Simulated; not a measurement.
# Sr4Sb4Zn2, a composed functional: a self-consistent calculation at fixed positions

Program: an electronic-structure code (development build), plane waves with its own PAW datasets. The cell is a known structure type with other elements put in, then strained and with its atoms displaced. It was generated, and needn't be a real material.

## Input

Lengths are in Å, energies in eV and positions fractional. Keys for the starting density, mixing and convergence are left out.

```yaml
crystal:
  lattice:
    - [-0.086274, -0.037137, 6.550118]
    - [6.910123, -3.642995, 3.206219]
    - [6.853492, 3.364603, -3.382949]
  atoms:
    - { symbol: Sr, position: [0.337748, 0.025669, 0.687748] }
    - { symbol: Sr, position: [0.688442, 0.958676, 0.326244] }
    - { symbol: Sr, position: [0.208868, 0.664057, 0.066319] }
    - { symbol: Sr, position: [0.8231, 0.339082, 0.931841] }
    - { symbol: Sb, position: [0.294713, 0.802643, 0.406709] }
    - { symbol: Sb, position: [0.714587, 0.200674, 0.568413] }
    - { symbol: Sb, position: [0.180504, 0.419928, 0.804904] }
    - { symbol: Sb, position: [0.757855, 0.602294, 0.188145] }
    - { symbol: Zn, position: [0.307473, 0.476472, 0.532087] }
    - { symbol: Zn, position: [0.722862, 0.530463, 0.476477] }
kpoints:
  mp_grid: { grid: [4, 3, 3], shift: [0.0, 0.0, 0.5] }
magnetization:
  spin_polarized: false
scf:
  occupations: { method: cold, width: 0.2226 }
  lower_state_search: "off"
hamiltonian:
  pseudopotentials: { kind: paw }
  xc: { exchange: { b88: 0.87, pbe: 0.13 }, correlation: pbesol }
basis:
  ecutwfc: 420
```

## Result

- Free energy: -46972.5357 eV per cell, -4697.2536 eV per atom (its zero depends on the PAW datasets)
- Energy extrapolated to zero smearing: -46972.5357 eV per cell
- Valence electrons: 124
- k-points at the start of the run: 19
- Spin: not polarised

Electrons near each atom are the smooth valence density's integral over a sphere (radii in Å: Sr 1.40, Sb 1.40, Zn 1.40). The spheres may overlap, only waves up to 11 Å⁻¹ are summed, and the values aren't ionic charges.

| Atom | Electrons |
|---|---|
| Sr 1 | 8.00 |
| Sr 2 | 8.01 |
| Sr 3 | 8.06 |
| Sr 4 | 8.03 |
| Sb 5 | 13.35 |
| Sb 6 | 13.31 |
| Sb 7 | 13.31 |
| Sb 8 | 13.33 |
| Zn 9 | 11.37 |
| Zn 10 | 11.66 |

Long-wave Fourier components of the smooth valence density, as its integral over the cell times exp(-iG·r), in electrons:

| h k l | d, Å | Re | Im |
|---|---|---|---|
| 0 1 1 | 6.876 | 26.9 | -0.97 |
| 0 1 0 | 6.319 | -28.1 | 2.81 |
| 0 0 1 | 6.114 | -26.9 | -0.65 |
| 1 0 -1 | 5.973 | 0.02 | -6.53 |
| 1 1 0 | 5.853 | 4.85 | -4.14 |
| 1 1 -1 | 4.800 | -3.47 | 1.62 |
| 1 0 0 | 4.743 | -7.10 | 1.79 |
| 1 -1 -1 | 3.993 | 15.1 | 5.57 |
| 1 2 0 | 3.952 | 18.6 | 1.44 |
| 1 0 -2 | 3.920 | -13.9 | -0.17 |
| 0 2 1 | 3.903 | -21.7 | 4.46 |
| 1 1 1 | 3.821 | -23.6 | -4.85 |
| 1 -1 -2 | 3.803 | -1.09 | 4.49 |
| 0 1 2 | 3.759 | -16.5 | -0.71 |

This state isn't known to be the ground state.
